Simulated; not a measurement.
# Si2DyAl2, a composed functional: a self-consistent calculation at fixed positions

Program: an electronic-structure code (development build), plane waves with its own PAW datasets. The cell is disordered. It was generated, and needn't be a real material.

## Input

Lengths are in Å, energies in eV and positions fractional. Keys for the starting density, mixing and convergence are left out.

```yaml
crystal:
  lattice:
    - [5.370227, 0.023564, -0.129355]
    - [0.41397, 3.917244, -0.401836]
    - [0.729486, -0.589097, 5.25763]
  atoms:
    - { symbol: Si, position: [0.085059, 0.014436, 0.129789] }
    - { symbol: Si, position: [0.435243, 0.833833, 0.749739] }
    - { symbol: Dy, position: [0.519045, 0.43837, 0.168288] }
    - { symbol: Al, position: [0.150212, 0.355441, 0.692469] }
    - { symbol: Al, position: [0.875359, 0.809225, 0.51313] }
kpoints:
  mp_grid: { grid: [4, 5, 4], shift: [0.5, 0.5, 0.5] }
magnetization:
  spin_polarized: false
scf:
  occupations: { method: cold, width: 0.1314 }
  lower_state_search: "off"
hamiltonian:
  pseudopotentials: { kind: paw }
  xc:
    exchange: { pbe: { weight: 1.0, kappa: 1.014, mu: 0.261 } }
    correlation: lyp
basis:
  ecutwfc: 420
```

## Result

- Free energy: -13030.3099 eV per cell, -2606.0620 eV per atom (its zero depends on the PAW datasets)
- Energy extrapolated to zero smearing: -13030.2919 eV per cell
- Valence electrons: 34
- k-points at the start of the run: 40
- Spin: not polarised

Electrons near each atom are the smooth valence density's integral over a sphere (radii in Å: Si 1.40, Dy 1.40, Al 1.40). The spheres may overlap, only waves up to 11 Å⁻¹ are summed, and the values aren't ionic charges.

| Atom | Electrons |
|---|---|
| Si 1 | 3.21 |
| Si 2 | 3.43 |
| Dy 3 | 17.88 |
| Al 4 | 2.11 |
| Al 5 | 2.07 |

Long-wave Fourier components of the smooth valence density, as its integral over the cell times exp(-iG·r), in electrons:

| h k l | d, Å | Re | Im |
|---|---|---|---|
| 1 0 0 | 5.288 | -14.5 | -0.67 |
| 0 0 1 | 5.189 | 7.61 | -12.0 |
| 1 0 1 | 3.988 | -4.84 | 10.2 |
| 0 1 0 | 3.847 | -11.1 | -3.89 |
| 1 0 -1 | 3.472 | -8.73 | -10.1 |
| 0 1 -1 | 3.457 | 0.15 | -13.6 |
| 1 1 0 | 3.335 | 13.0 | 1.98 |
| 1 1 -1 | 2.936 | 3.41 | 12.5 |
| 1 -1 0 | 2.926 | 11.5 | -5.54 |
| 1 -1 1 | 2.853 | -0.93 | -13.7 |
| 0 1 1 | 2.820 | -9.48 | 6.74 |
| 1 1 1 | 2.692 | 9.27 | -9.67 |
| 2 0 0 | 2.644 | 12.0 | -2.69 |
| 0 0 2 | 2.594 | -6.52 | -10.6 |

This state isn't known to be the ground state.
